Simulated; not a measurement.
# Na2Au4, PBE0: a self-consistent calculation at fixed positions

Program: an electronic-structure code (development build), plane waves with its own PAW datasets. The cell is a known structure type with other elements put in, at an estimated volume. It was generated, and needn't be a real material.

## Input

Lengths are in Å, energies in eV and positions fractional. Keys for the starting density, mixing and convergence are left out.

```yaml
crystal:
  lattice:
    - [0.0, 3.791614, 3.791614]
    - [3.791614, 0.0, 3.791614]
    - [3.791614, 3.791614, 0.0]
  atoms:
    - { symbol: Na, position: [0.0, 0.0, 0.0] }
    - { symbol: Na, position: [0.25, 0.25, 0.25] }
    - { symbol: Au, position: [0.625, 0.625, 0.625] }
    - { symbol: Au, position: [0.125, 0.625, 0.625] }
    - { symbol: Au, position: [0.625, 0.625, 0.125] }
    - { symbol: Au, position: [0.625, 0.125, 0.625] }
kpoints:
  mp_grid: { grid: [3, 3, 3], shift: [0, 0, 0] }
magnetization:
  spin_polarized: false
scf:
  occupations: { method: cold, width: 0.2835 }
hamiltonian:
  pseudopotentials: { kind: paw }
  xc: pbe0
basis:
  ecutwfc: 420
```

## Result

The hybrid ran on the mesh above. Its free energy and density were then corrected to a 4×4×4 mesh, by adding the change that a PBE run showed between the two meshes.

- Free energy: -55572.4512 eV per cell, -9262.0752 eV per atom (its zero depends on the PAW datasets)
- Valence electrons: 94
- k-points at the start of the run: 4
- Spin: not polarised

Electrons near each atom are the smooth valence density's integral over a sphere (radii in Å: Na 1.40, Au 1.40). The spheres may overlap, only waves up to 11 Å⁻¹ are summed, and the values aren't ionic charges.

| Atom | Electrons |
|---|---|
| Na 1 | 8.38 |
| Na 2 | 8.38 |
| Au 3 | 18.09 |
| Au 4 | 18.09 |
| Au 5 | 18.09 |
| Au 6 | 18.09 |

Long-wave Fourier components of the smooth valence density, as its integral over the cell times exp(-iG·r), in electrons:

| h k l | d, Å | Re | Im |
|---|---|---|---|
| 0 0 1 | 4.378 | -13.6 | 13.6 |
| 0 1 0 | 4.378 | -13.6 | 13.6 |
| 1 0 0 | 4.378 | -13.6 | 13.6 |
| 1 1 1 | 4.378 | -13.6 | -13.6 |
| 0 1 -1 | 2.681 | 12.6 | 0.00 |
| 1 0 -1 | 2.681 | 12.6 | 0.00 |
| 1 1 2 | 2.681 | 12.6 | 0.00 |
| 1 2 1 | 2.681 | 12.6 | 0.00 |
| 1 -1 0 | 2.681 | 12.6 | 0.00 |
| 2 1 1 | 2.681 | 12.6 | 0.00 |
| 0 1 2 | 2.286 | 18.1 | 18.1 |
| 0 2 1 | 2.286 | 18.1 | 18.1 |
| 1 0 2 | 2.286 | 18.1 | 18.1 |
| 1 1 -1 | 2.286 | 18.1 | -18.1 |

This state isn't known to be the ground state.
